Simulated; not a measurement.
# CeIr2In, a composed functional: a self-consistent calculation at fixed positions

Program: an electronic-structure code (development build), plane waves with its own PAW datasets. The cell is a known structure type with other elements put in, then strained and with its atoms displaced. It was generated, and needn't be a real material.

## Input

Lengths are in Å, energies in eV and positions fractional. Keys for the starting density, mixing and convergence are left out.

```yaml
crystal:
  lattice:
    - [-0.00684, 3.497854, 3.49965]
    - [3.503261, -0.003783, 3.496593]
    - [3.498142, 3.489679, 0.001336]
  atoms:
    - { symbol: Ce, position: [0.991668, 0.9919, 0.006378] }
    - { symbol: Ir, position: [0.207955, 0.255666, 0.272668] }
    - { symbol: Ir, position: [0.744952, 0.75087, 0.748509] }
    - { symbol: In, position: [0.472017, 0.536951, 0.476996] }
kpoints:
  mp_grid: { grid: [5, 5, 5], shift: [0.0, 0.0, 0.0] }
magnetization:
  spin_polarized: false
scf:
  occupations: { method: fermi_dirac }
  lower_state_search: "off"
hamiltonian:
  pseudopotentials: { kind: paw }
  xc:
    exchange: { pbe: { weight: 1.0, kappa: 0.899, mu: 0.1404 } }
    correlation: pbe
basis:
  ecutwfc: 420
```

## Result

- Free energy: -35650.5038 eV per cell, -8912.6260 eV per atom (its zero depends on the PAW datasets)
- Energy extrapolated to zero smearing: -35650.4167 eV per cell
- Valence electrons: 59
- k-points at the start of the run: 63
- Spin: not polarised

Electrons near each atom are the smooth valence density's integral over a sphere (radii in Å: Ce 1.40, Ir 1.40, In 1.40). The spheres may overlap, only waves up to 11 Å⁻¹ are summed, and the values aren't ionic charges.

| Atom | Electrons |
|---|---|
| Ce 1 | 9.41 |
| Ir 2 | 15.75 |
| Ir 3 | 15.75 |
| In 4 | 11.44 |

Long-wave Fourier components of the smooth valence density, as its integral over the cell times exp(-iG·r), in electrons:

| h k l | d, Å | Re | Im |
|---|---|---|---|
| 1 0 0 | 4.047 | 0.52 | -0.85 |
| 0 1 0 | 4.043 | -2.65 | 2.51 |
| 1 1 1 | 4.037 | -3.13 | -0.43 |
| 0 0 1 | 4.035 | -4.33 | -1.49 |
| 0 1 1 | 3.504 | -8.38 | 1.30 |
| 1 1 0 | 3.498 | -8.26 | -2.78 |
| 1 0 1 | 3.496 | -8.86 | 0.91 |
| 1 -1 0 | 2.479 | 24.3 | 5.11 |
| 1 0 -1 | 2.476 | 24.4 | 3.80 |
| 1 2 1 | 2.475 | 25.0 | 0.10 |
| 2 1 1 | 2.474 | 24.4 | 5.22 |
| 0 1 -1 | 2.471 | 24.5 | -1.27 |
| 1 1 2 | 2.471 | 24.8 | 1.40 |
| 1 -1 -1 | 2.115 | -5.61 | -1.86 |

This state isn't known to be the ground state.
